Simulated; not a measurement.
# CdIn2Te4, PBE0: a self-consistent calculation at fixed positions

Program: an electronic-structure code (development build), plane waves with its own PAW datasets. The cell is strained, with displaced atoms. It was generated, and needn't be a real material.

## Input

Lengths are in Å, energies in eV and positions fractional. Keys for the starting density, mixing and convergence are left out.

```yaml
crystal:
  lattice:
    - [-0.246293, 6.215084, 0.044533]
    - [6.086636, -0.246293, 0.040962]
    - [2.879239, 2.939894, -6.049557]
  atoms:
    - { symbol: Cd, position: [0.036536, 0.025566, 0.991552] }
    - { symbol: In, position: [0.516269, 0.48736, 0.050462] }
    - { symbol: In, position: [0.717924, 0.271078, 0.524508] }
    - { symbol: Te, position: [0.333778, 0.438339, 0.711876] }
    - { symbol: Te, position: [0.6105, 0.108088, 0.198058] }
    - { symbol: Te, position: [0.916932, 0.883069, 0.719201] }
    - { symbol: Te, position: [0.174871, 0.632166, 0.276496] }
kpoints:
  mp_grid: { grid: [2, 2, 2], shift: [0, 0, 0] }
magnetization:
  spin_polarized: false
scf:
  occupations: { method: fermi_dirac }
hamiltonian:
  pseudopotentials: { kind: paw }
  xc: pbe0
basis:
  ecutwfc: 420
```

## Result

The hybrid ran on the mesh above. Its free energy and density were then corrected to a 3×4×3 mesh, by adding the change that a PBE run showed between the two meshes.

- Free energy: -47394.6468 eV per cell, -6770.6638 eV per atom (its zero depends on the PAW datasets)
- Valence electrons: 110
- k-points at the start of the run: 8
- Spin: not polarised

Electrons near each atom are the smooth valence density's integral over a sphere (radii in Å: Cd 1.40, In 1.40, Te 1.40). The spheres may overlap, only waves up to 11 Å⁻¹ are summed, and the values aren't ionic charges.

| Atom | Electrons |
|---|---|
| Cd 1 | 18.86 |
| In 2 | 11.66 |
| In 3 | 11.32 |
| Te 4 | 14.19 |
| Te 5 | 14.32 |
| Te 6 | 14.14 |
| Te 7 | 14.18 |

Long-wave Fourier components of the smooth valence density, as its integral over the cell times exp(-iG·r), in electrons:

| h k l | d, Å | Re | Im |
|---|---|---|---|
| 0 0 1 | 6.091 | 13.6 | -0.48 |
| 1 0 0 | 5.560 | 4.92 | -0.73 |
| 1 0 1 | 5.491 | 4.02 | 5.41 |
| 0 1 0 | 5.465 | 4.12 | -8.79 |
| 0 1 1 | 5.403 | 13.6 | 2.68 |
| 1 -1 0 | 4.523 | 14.4 | 2.27 |
| 1 1 1 | 4.174 | 11.5 | -7.39 |
| 1 -1 -1 | 3.632 | 26.6 | -37.9 |
| 1 -1 1 | 3.630 | 24.1 | 35.4 |
| 1 1 0 | 3.476 | 36.8 | 35.6 |
| 1 0 -1 | 3.421 | 4.13 | -15.4 |
| 1 1 2 | 3.411 | 34.1 | -46.3 |
| 0 1 -1 | 3.398 | 12.6 | 0.65 |
| 1 0 2 | 3.373 | 12.2 | 23.9 |

This state isn't known to be the ground state.
